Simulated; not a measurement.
# Pr2Pd2K2O6, a composed functional: a self-consistent calculation at fixed positions

Program: an electronic-structure code (development build), plane waves with its own PAW datasets. The cell is a slab in vacuum. It was generated, and needn't be a real material.

## Input

Lengths are in Å, energies in eV and positions fractional. Keys for the starting density, mixing and convergence are left out.

```yaml
crystal:
  lattice:
    - [7.299514, 0.0, 0.0]
    - [1.463042, -6.783351, 0.0]
    - [0.0, 0.0, 13.953847]
  atoms:
    - { symbol: Pr, position: [0.939147, 0.134111, 0.238615] }
    - { symbol: Pr, position: [0.088448, 0.587422, 0.159523] }
    - { symbol: Pd, position: [0.237001, 0.958868, 0.069731] }
    - { symbol: Pd, position: [0.788439, 0.943105, 0.06933] }
    - { symbol: K, position: [0.579667, 0.589214, 0.166537] }
    - { symbol: K, position: [0.443918, 0.120177, 0.235859] }
    - { symbol: O, position: [0.858394, 0.652672, 0.032407] }
    - { symbol: O, position: [0.141176, 0.248853, 0.120535] }
    - { symbol: O, position: [0.823855, 0.849724, 0.188483] }
    - { symbol: O, position: [0.21436, 0.899342, 0.208241] }
    - { symbol: O, position: [0.754974, 0.203702, 0.10486] }
    - { symbol: O, position: [0.309065, 0.662173, 0.040453] }
kpoints:
  mp_grid: { grid: [3, 3, 1], shift: [0.5, 0.5, 0.0] }
magnetization:
  spin_polarized: false
scf:
  occupations: { method: gaussian, width: 0.047 }
  lower_state_search: standard
hamiltonian:
  pseudopotentials: { kind: paw }
  xc: { exchange: r2scan, correlation: pbesol }
basis:
  ecutwfc: 500
```

## Result

- Free energy: -34412.3302 eV per cell, -2867.6942 eV per atom (its zero depends on the PAW datasets)
- Energy extrapolated to zero smearing: -34412.3301 eV per cell
- Valence electrons: 116
- k-points at the start of the run: 5
- Spin: not polarised

Electrons near each atom are the smooth valence density's integral over a sphere (radii in Å: Pr 1.40, Pd 1.40, K 1.40, O 0.95). The spheres may overlap, only waves up to 11 Å⁻¹ are summed, and the values aren't ionic charges.

| Atom | Electrons |
|---|---|
| Pr 1 | 10.49 |
| Pr 2 | 10.35 |
| Pd 3 | 17.28 |
| Pd 4 | 18.01 |
| K 5 | 7.86 |
| K 6 | 7.88 |
| O 7 | 5.53 |
| O 8 | 5.62 |
| O 9 | 5.79 |
| O 10 | 5.66 |
| O 11 | 5.70 |
| O 12 | 5.53 |

Long-wave Fourier components of the smooth valence density, as its integral over the cell times exp(-iG·r), in electrons:

| h k l | d, Å | Re | Im |
|---|---|---|---|
| 0 0 1 | 13.954 | 69.4 | -75.2 |
| 1 0 0 | 7.135 | 19.6 | -1.14 |
| 0 0 2 | 6.977 | -2.38 | -68.3 |
| 0 1 0 | 6.783 | 31.1 | 12.9 |
| 1 0 1 | 6.353 | 10.7 | -13.1 |
| 1 0 -1 | 6.353 | 12.9 | 12.4 |
| 0 1 1 | 6.101 | 19.8 | -3.55 |
| 0 1 -1 | 6.101 | 16.3 | 35.6 |
| 1 1 0 | 5.533 | 7.13 | 1.99 |
| 1 1 1 | 5.144 | 3.96 | -2.11 |
| 1 1 -1 | 5.144 | 3.50 | 7.69 |
| 1 0 2 | 4.989 | -0.88 | -11.0 |
| 1 0 -2 | 4.989 | 0.40 | 12.8 |
| 0 1 2 | 4.864 | 12.4 | -1.43 |

This state isn't known to be the ground state.
